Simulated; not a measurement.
# Zn2Al4O8, a composed functional: a self-consistent calculation at fixed positions

Program: an electronic-structure code (development build), plane waves with its own PAW datasets. The cell matches entry 9015620 of the Crystallography Open Database, at 0.970 times its volume per atom.

## Input

Lengths are in Å, energies in eV and positions fractional. Keys for the starting density, mixing and convergence are left out.

```yaml
crystal:
  lattice:
    - [0.0, 4.0016978, 4.0016978]
    - [4.0016978, 0.0, 4.0016978]
    - [4.0016978, 4.0016978, 0.0]
  atoms:
    - { symbol: Zn, position: [0.125, 0.125, 0.125] }
    - { symbol: Zn, position: [0.875, 0.875, 0.875] }
    - { symbol: Al, position: [0.5, 0.5, 0.5] }
    - { symbol: Al, position: [0.0, 0.5, 0.5] }
    - { symbol: Al, position: [0.5, 0.5, 0.0] }
    - { symbol: Al, position: [0.5, 0.0, 0.5] }
    - { symbol: O, position: [0.26446, 0.26446, 0.26446] }
    - { symbol: O, position: [0.29338, 0.73554, 0.73554] }
    - { symbol: O, position: [0.26446, 0.26446, 0.70662] }
    - { symbol: O, position: [0.73554, 0.29338, 0.73554] }
    - { symbol: O, position: [0.70662, 0.26446, 0.26446] }
    - { symbol: O, position: [0.73554, 0.73554, 0.73554] }
    - { symbol: O, position: [0.26446, 0.70662, 0.26446] }
    - { symbol: O, position: [0.73554, 0.73554, 0.29338] }
kpoints:
  mp_grid: { grid: [4, 4, 4], shift: [0.0, 0.0, 0.0] }
magnetization:
  spin_polarized: false
scf:
  occupations: { method: fermi_dirac, width: 0.0267 }
  lower_state_search: "off"
hamiltonian:
  pseudopotentials: { kind: paw }
  xc: { exchange: r2scan, correlation: pbe }
basis:
  ecutwfc: 500
```

## Result

- Free energy: -13381.2576 eV per cell, -955.8041 eV per atom (its zero depends on the PAW datasets)
- Energy extrapolated to zero smearing: -13381.2576 eV per cell
- Valence electrons: 84
- k-points at the start of the run: 8
- Spin: not polarised

Electrons near each atom are the smooth valence density's integral over a sphere (radii in Å: Zn 1.40, Al 1.40, O 0.95). The spheres may overlap, only waves up to 11 Å⁻¹ are summed, and the values aren't ionic charges.

| Atom | Electrons |
|---|---|
| Zn 1 | 12.00 |
| Zn 2 | 12.00 |
| Al 3 | 4.07 |
| Al 4 | 4.07 |
| Al 5 | 4.07 |
| Al 6 | 4.07 |
| O 7 | 5.95 |
| O 8 | 5.95 |
| O 9 | 5.95 |
| O 10 | 5.95 |
| O 11 | 5.95 |
| O 12 | 5.95 |
| O 13 | 5.95 |
| O 14 | 5.95 |

Long-wave Fourier components of the smooth valence density, as its integral over the cell times exp(-iG·r), in electrons:

| h k l | d, Å | Re | Im |
|---|---|---|---|
| 0 0 1 | 4.621 | 5.51 | 0.00 |
| 0 1 0 | 4.621 | 5.51 | 0.00 |
| 1 0 0 | 4.621 | 5.51 | 0.00 |
| 1 1 1 | 4.621 | -5.51 | 0.00 |
| 0 1 -1 | 2.830 | 17.5 | 0.00 |
| 1 0 -1 | 2.830 | 17.5 | 0.00 |
| 1 1 2 | 2.830 | -17.5 | 0.00 |
| 1 2 1 | 2.830 | -17.5 | 0.00 |
| 1 -1 0 | 2.830 | 17.5 | 0.00 |
| 2 1 1 | 2.830 | -17.5 | 0.00 |
| 0 1 2 | 2.413 | -9.25 | 0.00 |
| 0 2 1 | 2.413 | -9.25 | 0.00 |
| 1 0 2 | 2.413 | -9.25 | 0.00 |
| 1 1 -1 | 2.413 | 9.25 | 0.00 |

This state isn't known to be the ground state.
